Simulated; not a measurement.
# Y2P2O8, PBE: a self-consistent calculation at fixed positions

Program: an electronic-structure code (development build), plane waves with its own PAW datasets. The cell is a slab in vacuum. It was generated, and needn't be a real material.

## Input

Lengths are in Å, energies in eV and positions fractional. Keys for the starting density, mixing and convergence are left out.

```yaml
crystal:
  lattice:
    - [5.93931, 0.0, 0.0]
    - [-2.687685, 5.050444, 0.0]
    - [0.0, 0.0, 17.644448]
  atoms:
    - { symbol: "Y", position: [0.342221, 0.915678, 0.111722] }
    - { symbol: "Y", position: [0.347428, 0.388106, 0.253301] }
    - { symbol: P, position: [0.849189, 0.893036, 0.247846] }
    - { symbol: P, position: [0.851666, 0.41741, 0.113751] }
    - { symbol: O, position: [0.620559, 0.839916, 0.200553] }
    - { symbol: O, position: [0.599527, 0.334278, 0.15667] }
    - { symbol: O, position: [0.261628, 0.163956, 0.021553] }
    - { symbol: O, position: [0.765165, 0.17425, 0.066108] }
    - { symbol: O, position: [0.106156, 0.472224, 0.162341] }
    - { symbol: O, position: [0.394652, 0.658782, 0.024306] }
    - { symbol: O, position: [0.903013, 0.649773, 0.066249] }
    - { symbol: O, position: [0.103318, 0.973423, 0.200306] }
kpoints:
  mp_grid: { grid: [4, 4, 1], shift: [0.0, 0.0, 0.0] }
magnetization:
  spin_polarized: false
scf:
  occupations: { method: gaussian, width: 0.0235 }
  lower_state_search: "off"
hamiltonian:
  pseudopotentials: { kind: paw }
  xc: pbe
basis:
  ecutwfc: 420
```

## Result

- Free energy: -13745.7423 eV per cell, -1145.4785 eV per atom (its zero depends on the PAW datasets)
- Energy extrapolated to zero smearing: -13745.7383 eV per cell
- Valence electrons: 80
- k-points at the start of the run: 10
- Spin: not polarised

Electrons near each atom are the smooth valence density's integral over a sphere (radii in Å: Y 1.40, P 1.39, O 0.95). The spheres may overlap, only waves up to 11 Å⁻¹ are summed, and the values aren't ionic charges.

| Atom | Electrons |
|---|---|
| Y 1 | 9.00 |
| Y 2 | 8.75 |
| P 3 | 6.89 |
| P 4 | 9.94 |
| O 5 | 5.88 |
| O 6 | 5.91 |
| O 7 | 5.19 |
| O 8 | 5.86 |
| O 9 | 5.79 |
| O 10 | 5.22 |
| O 11 | 5.86 |
| O 12 | 5.85 |

Long-wave Fourier components of the smooth valence density, as its integral over the cell times exp(-iG·r), in electrons:

| h k l | d, Å | Re | Im |
|---|---|---|---|
| 0 0 1 | 17.644 | 44.8 | -53.2 |
| 0 0 2 | 8.822 | -6.98 | -43.0 |
| 0 0 3 | 5.881 | -12.5 | -8.17 |
| 1 0 0 | 5.243 | -4.22 | -7.42 |
| 0 1 0 | 5.050 | 0.03 | -1.22 |
| 1 0 1 | 5.026 | -5.59 | -1.39 |
| 1 0 -1 | 5.026 | 1.69 | -5.94 |
| 1 -1 0 | 4.994 | 0.73 | -2.07 |
| 0 1 1 | 4.856 | -0.43 | 0.02 |
| 0 1 -1 | 4.856 | 1.54 | -0.09 |
| 1 -1 1 | 4.805 | -9.16 | -7.91 |
| 1 -1 -1 | 4.805 | -8.02 | -0.20 |
| 1 0 2 | 4.507 | 0.63 | 0.37 |
| 1 0 -2 | 4.507 | 0.22 | 0.22 |

This state isn't known to be the ground state.
